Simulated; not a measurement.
# Cd2Si2Li4S7, a composed functional: a self-consistent calculation at fixed positions

Program: an electronic-structure code (development build), plane waves with its own PAW datasets. The cell is a crystal's, with a point defect. It was generated, and needn't be a real material.

## Input

Lengths are in Å, energies in eV and positions fractional. Keys for the starting density, mixing and convergence are left out.

```yaml
crystal:
  lattice:
    - [7.712837, 0.264486, -0.037253]
    - [0.234146, 6.811756, -0.259779]
    - [-0.030664, -0.241537, 6.391844]
  atoms:
    - { symbol: Cd, position: [0.001137, 0.8251, 0.351631] }
    - { symbol: Cd, position: [0.534808, 0.168639, 0.873736] }
    - { symbol: Si, position: [0.467808, 0.8347, 0.378135] }
    - { symbol: Si, position: [0.010963, 0.149095, 0.8371] }
    - { symbol: Li, position: [0.763257, 0.655661, 0.864943] }
    - { symbol: Li, position: [0.7335, 0.355343, 0.366661] }
    - { symbol: Li, position: [0.248128, 0.618529, 0.876081] }
    - { symbol: Li, position: [0.259633, 0.346946, 0.394474] }
    - { symbol: S, position: [0.98369, 0.896442, 0.789785] }
    - { symbol: S, position: [0.501699, 0.143799, 0.268105] }
    - { symbol: S, position: [0.73598, 0.679639, 0.242217] }
    - { symbol: S, position: [0.784871, 0.350362, 0.745211] }
    - { symbol: S, position: [0.313998, 0.673098, 0.273364] }
    - { symbol: S, position: [0.462132, 0.829067, 0.701372] }
    - { symbol: S, position: [0.997552, 0.215697, 0.230347] }
kpoints:
  mp_grid: { grid: [3, 3, 3], shift: [0.0, 0.5, 0.5] }
magnetization:
  spin_polarized: false
scf:
  occupations: { method: fermi_dirac, width: 0.146 }
  lower_state_search: "off"
hamiltonian:
  pseudopotentials: { kind: paw }
  xc: { exchange: r2scan, correlation: pbesol }
basis:
  ecutwfc: 500
```

## Result

- Free energy: -25028.8474 eV per cell, -1668.5898 eV per atom (its zero depends on the PAW datasets)
- Energy extrapolated to zero smearing: -25028.8398 eV per cell
- Valence electrons: 102
- k-points at the start of the run: 14
- Spin: not polarised

Electrons near each atom are the smooth valence density's integral over a sphere (radii in Å: Cd 1.40, Si 1.40, Li 1.40, S 1.32). The spheres may overlap, only waves up to 11 Å⁻¹ are summed, and the values aren't ionic charges.

| Atom | Electrons |
|---|---|
| Cd 1 | 18.61 |
| Cd 2 | 18.61 |
| Si 3 | 4.38 |
| Si 4 | 4.03 |
| Li 5 | 2.94 |
| Li 6 | 2.94 |
| Li 7 | 2.39 |
| Li 8 | 2.70 |
| S 9 | 5.80 |
| S 10 | 5.41 |
| S 11 | 5.42 |
| S 12 | 5.46 |
| S 13 | 5.83 |
| S 14 | 5.51 |
| S 15 | 5.29 |

Long-wave Fourier components of the smooth valence density, as its integral over the cell times exp(-iG·r), in electrons:

| h k l | d, Å | Re | Im |
|---|---|---|---|
| 1 0 0 | 7.699 | -0.84 | 8.24 |
| 0 1 0 | 6.785 | 17.5 | 3.51 |
| 0 0 1 | 6.378 | 0.25 | -6.34 |
| 1 1 0 | 5.272 | 7.19 | 19.9 |
| 1 -1 0 | 4.927 | -6.84 | -22.3 |
| 1 0 -1 | 4.925 | -8.63 | 22.1 |
| 1 0 1 | 4.898 | -20.5 | -13.9 |
| 0 1 -1 | 4.832 | -16.3 | -20.4 |
| 0 1 1 | 4.482 | 18.5 | -14.1 |
| 1 1 -1 | 4.194 | -8.26 | 6.88 |
| 1 -1 1 | 3.999 | -8.07 | -14.1 |
| 1 1 1 | 3.944 | -4.30 | 0.36 |
| 2 0 0 | 3.849 | 28.8 | -0.14 |
| 1 -1 -1 | 3.806 | -7.09 | 12.3 |

This state isn't known to be the ground state.
